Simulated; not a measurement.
# Sb2Au2Eu2, PBE: a self-consistent calculation at fixed positions

Program: an electronic-structure code (development build), plane waves with its own PAW datasets. The cell is strained, with displaced atoms. It was generated, and needn't be a real material.

## Input

Lengths are in Å, energies in eV and positions fractional. Keys for the starting density, mixing and convergence are left out.

```yaml
crystal:
  lattice:
    - [2.317222, 4.059145, -0.022419]
    - [-2.350821, 4.078544, 0.010976]
    - [-0.060697, -0.012008, 8.515682]
  atoms:
    - { symbol: Sb, position: [0.321346, 0.339152, 0.247836] }
    - { symbol: Sb, position: [0.703243, 0.637103, 0.740184] }
    - { symbol: Au, position: [0.344507, 0.303629, 0.76135] }
    - { symbol: Au, position: [0.658464, 0.651254, 0.255974] }
    - { symbol: Eu, position: [0.973504, 0.015884, 0.998522] }
    - { symbol: Eu, position: [0.982083, 0.003436, 0.512651] }
kpoints:
  mp_grid: { grid: [5, 5, 2], shift: [0.0, 0.5, 0.5] }
magnetization:
  spin_polarized: true
scf:
  occupations: { method: fermi_dirac }
hamiltonian:
  pseudopotentials: { kind: paw }
  xc: pbe
basis:
  ecutwfc: 420
```

## Result

- Free energy: -56805.7159 eV per cell, -9467.6193 eV per atom (its zero depends on the PAW datasets)
- Energy extrapolated to zero smearing: -56805.6498 eV per cell
- Valence electrons: 102
- k-points at the start of the run: 25
- Spin: collinear
- Total spin moment of the cell: about 13.9 μB

Electrons near each atom are the smooth valence density's integral over a sphere (radii in Å: Sb 1.40, Au 1.40, Eu 1.40). The spheres may overlap, only waves up to 11 Å⁻¹ are summed, and the values aren't ionic charges. The spin moments are the program's own, from other spheres that don't overlap.

| Atom | Electrons | Spin moment, μB |
|---|---|---|
| Sb 1 | 13.24 | -0.03 |
| Sb 2 | 13.28 | -0.03 |
| Au 3 | 17.94 | 0.00 |
| Au 4 | 17.92 | -0.01 |
| Eu 5 | 14.75 | 6.80 |
| Eu 6 | 14.76 | 6.81 |

Long-wave Fourier components of the smooth valence density, as its integral over the cell times exp(-iG·r), in electrons:

| h k l | d, Å | Re | Im |
|---|---|---|---|
| 0 0 1 | 8.515 | -0.02 | 1.31 |
| 0 0 2 | 4.258 | -27.1 | -0.22 |
| 1 1 0 | 4.069 | -1.72 | 0.07 |
| 0 1 0 | 4.063 | -2.18 | -4.34 |
| 1 0 0 | 4.034 | -0.08 | 4.13 |
| 0 1 1 | 3.683 | 7.69 | 0.37 |
| 1 1 -1 | 3.675 | 6.17 | 3.81 |
| 1 1 1 | 3.667 | -6.30 | -0.51 |
| 1 0 -1 | 3.666 | -3.57 | -3.68 |
| 0 1 -1 | 3.652 | -7.05 | -6.03 |
| 1 0 1 | 3.627 | 3.17 | 0.92 |
| 0 1 2 | 2.956 | 41.2 | -0.47 |
| 1 0 -2 | 2.949 | 36.1 | 4.32 |
| 1 1 -2 | 2.946 | 40.3 | 4.88 |

This state isn't known to be the ground state.
